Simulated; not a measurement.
# Ba2W2S6, PBE: a self-consistent calculation at fixed positions

Program: an electronic-structure code (development build), plane waves with its own PAW datasets. The cell is a known structure type with other elements put in, then strained and with its atoms displaced. It was generated, and needn't be a real material.

## Input

Lengths are in Å, energies in eV and positions fractional. Keys for the starting density, mixing and convergence are left out.

```yaml
crystal:
  lattice:
    - [6.759989, -0.014764, 0.088965]
    - [-3.392781, 5.658343, -0.020166]
    - [0.074394, 0.02348, 5.603063]
  atoms:
    - { symbol: Ba, position: [0.338746, 0.665232, 0.760182] }
    - { symbol: Ba, position: [0.669565, 0.336256, 0.260646] }
    - { symbol: W, position: [0.997586, 0.98882, 0.992449] }
    - { symbol: W, position: [0.996109, 0.008533, 0.491506] }
    - { symbol: S, position: [0.16415, 0.341858, 0.248131] }
    - { symbol: S, position: [0.835434, 0.162559, 0.744656] }
    - { symbol: S, position: [0.676796, 0.852507, 0.239575] }
    - { symbol: S, position: [0.827144, 0.657337, 0.750137] }
    - { symbol: S, position: [0.161517, 0.82857, 0.26152] }
    - { symbol: S, position: [0.328968, 0.169749, 0.739104] }
kpoints:
  mp_grid: { grid: [3, 3, 3], shift: [0.0, 0.5, 0.0] }
magnetization:
  spin_polarized: false
scf:
  occupations: { method: fermi_dirac }
  lower_state_search: "off"
hamiltonian:
  pseudopotentials: { kind: paw }
  xc: pbe
basis:
  ecutwfc: 420
```

## Result

- Free energy: -38091.6117 eV per cell, -3809.1612 eV per atom (its zero depends on the PAW datasets)
- Energy extrapolated to zero smearing: -38091.4544 eV per cell
- Valence electrons: 84
- k-points at the start of the run: 14
- Spin: not polarised

Electrons near each atom are the smooth valence density's integral over a sphere (radii in Å: Ba 1.40, W 1.40, S 1.32). The spheres may overlap, only waves up to 11 Å⁻¹ are summed, and the values aren't ionic charges.

| Atom | Electrons |
|---|---|
| Ba 1 | 7.34 |
| Ba 2 | 7.34 |
| W 3 | 12.83 |
| W 4 | 12.89 |
| S 5 | 5.54 |
| S 6 | 5.59 |
| S 7 | 5.62 |
| S 8 | 5.54 |
| S 9 | 5.53 |
| S 10 | 5.55 |

Long-wave Fourier components of the smooth valence density, as its integral over the cell times exp(-iG·r), in electrons:

| h k l | d, Å | Re | Im |
|---|---|---|---|
| 1 -1 0 | 5.812 | 20.7 | 0.85 |
| 1 0 0 | 5.788 | 21.1 | 0.89 |
| 0 1 0 | 5.651 | 20.3 | -0.03 |
| 0 0 1 | 5.601 | -0.48 | -0.06 |
| 1 0 1 | 4.081 | 2.35 | -0.82 |
| 1 -1 1 | 4.071 | -2.07 | 0.75 |
| 1 -1 -1 | 3.997 | 2.46 | -0.85 |
| 0 1 1 | 3.995 | -2.45 | 1.75 |
| 1 0 -1 | 3.972 | -2.60 | 0.55 |
| 0 1 -1 | 3.961 | 2.01 | 2.32 |
| 2 -1 0 | 3.379 | 18.3 | 0.31 |
| 1 -2 0 | 3.297 | 17.7 | 0.82 |
| 1 1 0 | 3.284 | 17.8 | 0.81 |
| 2 -1 1 | 2.928 | 0.73 | -1.05 |

This state isn't known to be the ground state.
